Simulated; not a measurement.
# Sr2Ni2O4, PBE +U with spin-orbit coupling: a self-consistent calculation at fixed positions

Program: an electronic-structure code (development build), plane waves with its own PAW datasets. The cell is strained, with displaced atoms. It was generated, and needn't be a real material.

## Input

Lengths are in Å, energies in eV and positions fractional. Keys for the starting density, mixing and convergence are left out.

```yaml
crystal:
  lattice:
    - [3.609921, -0.009646, 0.006708]
    - [1.826997, -8.212619, 0.002089]
    - [-0.007333, -0.000605, -3.94592]
  atoms:
    - { symbol: Sr, position: [0.41731, 0.29768, 0.737401] }
    - { symbol: Sr, position: [0.690651, 0.65374, 0.252977] }
    - { symbol: Ni, position: [0.085882, 0.882728, 0.773254], spin: 2, spin_axis: [-0.00186, -0.00015, -1.0] }
    - { symbol: Ni, position: [0.870295, 0.12106, 0.321431], spin: 2, spin_axis: [-0.00186, -0.00015, -1.0] }
    - { symbol: O, position: [0.005818, 0.099098, 0.761708] }
    - { symbol: O, position: [0.080738, 0.867378, 0.189652] }
    - { symbol: O, position: [0.160583, 0.654772, 0.773793] }
    - { symbol: O, position: [0.835713, 0.352326, 0.203005] }
kpoints:
  mp_grid: { grid: [5, 3, 5], shift: [0.0, 0.0, 0.0] }
magnetization:
  noncollinear: true
  spin_orbit: true
scf:
  occupations: { method: fermi_dirac }
hamiltonian:
  pseudopotentials: { kind: paw_fr }
  xc: pbe
  hubbard:
    projectors: all-electron-ortho-atomic
    sites: [{ species: Ni, l: d, u_eff: 1.93 }]
basis:
  ecutwfc: 420
```

## Result

- Free energy: -21039.9592 eV per cell, -2629.9949 eV per atom (its zero depends on the PAW datasets)
- Energy extrapolated to zero smearing: -21039.9214 eV per cell
- Valence electrons: 80
- k-points at the start of the run: 75
- Spin: spinor wavefunctions
- Total spin moment of the cell: about (0.0, 0.0, -0.1) μB

Electrons near each atom are the smooth valence density's integral over a sphere (radii in Å: Sr 1.40, Ni 1.38, O 0.95). The spheres may overlap, only waves up to 11 Å⁻¹ are summed, and the values aren't ionic charges. The spin moments are the program's own, under a smooth weight round each atom that overlaps its neighbours', so an atom can show some of a neighbour's spin and they needn't add up to the total.

| Atom | Electrons | Spin moment (x, y, z), μB |
|---|---|---|
| Sr 1 | 8.21 | 0.00, 0.00, 0.00 |
| Sr 2 | 8.13 | 0.00, 0.00, 0.00 |
| Ni 3 | 18.95 | 0.02, -0.03, 0.12 |
| Ni 4 | 18.00 | -0.05, 0.10, -0.25 |
| O 5 | 5.76 | 0.00, 0.00, 0.00 |
| O 6 | 5.73 | 0.01, -0.01, 0.03 |
| O 7 | 5.62 | 0.01, -0.01, 0.02 |
| O 8 | 5.61 | 0.00, -0.01, 0.01 |

Eigenvalues of the Hubbard occupation matrices (spin and orbital together):

- Ni 3 3d: 0.44 0.45 0.90 0.92 0.93 0.95 0.97 0.98 0.98 0.99
- Ni 4 3d: 0.34 0.61 0.93 0.94 0.96 0.97 0.98 0.98 0.99 0.99

Long-wave Fourier components of the smooth valence density, as its integral over the cell times exp(-iG·r), in electrons:

| h k l | d, Å | Re | Im |
|---|---|---|---|
| 0 1 0 | 8.208 | 19.4 | -0.37 |
| 0 2 0 | 4.104 | -7.54 | -2.06 |
| 0 0 1 | 3.946 | -0.38 | 1.76 |
| 0 1 1 | 3.557 | -13.0 | 10.4 |
| 0 1 -1 | 3.556 | 7.80 | 3.04 |
| 1 1 0 | 3.530 | 36.6 | 2.95 |
| 1 0 0 | 3.522 | 29.7 | 3.06 |
| 1 2 0 | 3.021 | 21.9 | 1.80 |
| 1 -1 0 | 3.006 | 7.44 | -5.82 |
| 0 2 1 | 2.845 | -15.6 | 9.53 |
| 0 2 -1 | 2.844 | 14.9 | 9.54 |
| 0 3 0 | 2.736 | -5.31 | 2.15 |
| 1 1 -1 | 2.635 | 11.4 | -2.40 |
| 1 0 -1 | 2.632 | -24.8 | -6.96 |

This state isn't known to be the ground state.
